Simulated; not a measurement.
# Ir8Er4, PBE: a self-consistent calculation at fixed positions

Program: an electronic-structure code (development build), plane waves with its own PAW datasets. The cell is strained, with displaced atoms. It was generated, and needn't be a real material.

## Input

Lengths are in Å, energies in eV and positions fractional. Keys for the starting density, mixing and convergence are left out.

```yaml
crystal:
  lattice:
    - [-3.603883, 7.405631, 3.820478]
    - [3.719613, 0.065884, 3.80444]
    - [3.768044, 3.77617, 0.017453]
  atoms:
    - { symbol: Ir, position: [0.317501, 0.930014, 0.634843] }
    - { symbol: Ir, position: [0.824991, 0.439875, 0.611266] }
    - { symbol: Ir, position: [0.075123, 0.714081, 0.597031] }
    - { symbol: Ir, position: [0.543014, 0.188514, 0.633877] }
    - { symbol: Ir, position: [0.311886, 0.948146, 0.123696] }
    - { symbol: Ir, position: [0.803695, 0.423724, 0.151391] }
    - { symbol: Ir, position: [0.312164, 0.463392, 0.629228] }
    - { symbol: Ir, position: [0.816534, 0.925187, 0.65091] }
    - { symbol: Er, position: [0.0048, 0.011991, 0.003232] }
    - { symbol: Er, position: [0.49527, 0.503605, 0.974039] }
    - { symbol: Er, position: [0.132387, 0.370215, 0.26574] }
    - { symbol: Er, position: [0.628429, 0.85406, 0.268906] }
kpoints:
  mp_grid: { grid: [2, 4, 4], shift: [0.5, 0.0, 0.5] }
magnetization:
  spin_polarized: false
scf:
  occupations: { method: fermi_dirac }
  lower_state_search: "off"
hamiltonian:
  pseudopotentials: { kind: paw }
  xc: pbe
basis:
  ecutwfc: 420
```

## Result

- Free energy: -143833.9343 eV per cell, -11986.1612 eV per atom (its zero depends on the PAW datasets)
- Energy extrapolated to zero smearing: -143832.7683 eV per cell
- Valence electrons: 224
- k-points at the start of the run: 16
- Spin: not polarised

Electrons near each atom are the smooth valence density's integral over a sphere (radii in Å: Ir 1.40, Er 1.40). The spheres may overlap, only waves up to 11 Å⁻¹ are summed, and the values aren't ionic charges.

| Atom | Electrons |
|---|---|
| Ir 1 | 16.30 |
| Ir 2 | 16.11 |
| Ir 3 | 16.26 |
| Ir 4 | 16.24 |
| Ir 5 | 16.29 |
| Ir 6 | 16.09 |
| Ir 7 | 16.34 |
| Ir 8 | 16.12 |
| Er 9 | 20.12 |
| Er 10 | 20.16 |
| Er 11 | 20.15 |
| Er 12 | 20.12 |

Long-wave Fourier components of the smooth valence density, as its integral over the cell times exp(-iG·r), in electrons:

| h k l | d, Å | Re | Im |
|---|---|---|---|
| 1 0 0 | 8.577 | -1.22 | -4.75 |
| 0 1 0 | 4.546 | -0.02 | 2.76 |
| 0 1 1 | 4.530 | 1.85 | -3.48 |
| 1 0 1 | 4.522 | 0.28 | -5.17 |
| 1 1 1 | 4.380 | -2.66 | 2.37 |
| 0 0 1 | 4.353 | -6.50 | 3.08 |
| 2 0 0 | 4.289 | -2.06 | 3.93 |
| 1 -1 0 | 4.277 | 2.95 | -0.54 |
| 1 1 0 | 3.800 | 2.88 | -3.65 |
| 2 0 1 | 3.722 | -7.06 | 8.27 |
| 1 -1 -1 | 3.714 | 6.05 | -0.56 |
| 2 1 1 | 3.477 | 1.47 | -3.30 |
| 1 0 -1 | 3.453 | -4.25 | 4.68 |
| 2 -1 0 | 3.368 | 0.36 | 2.89 |

This state isn't known to be the ground state.
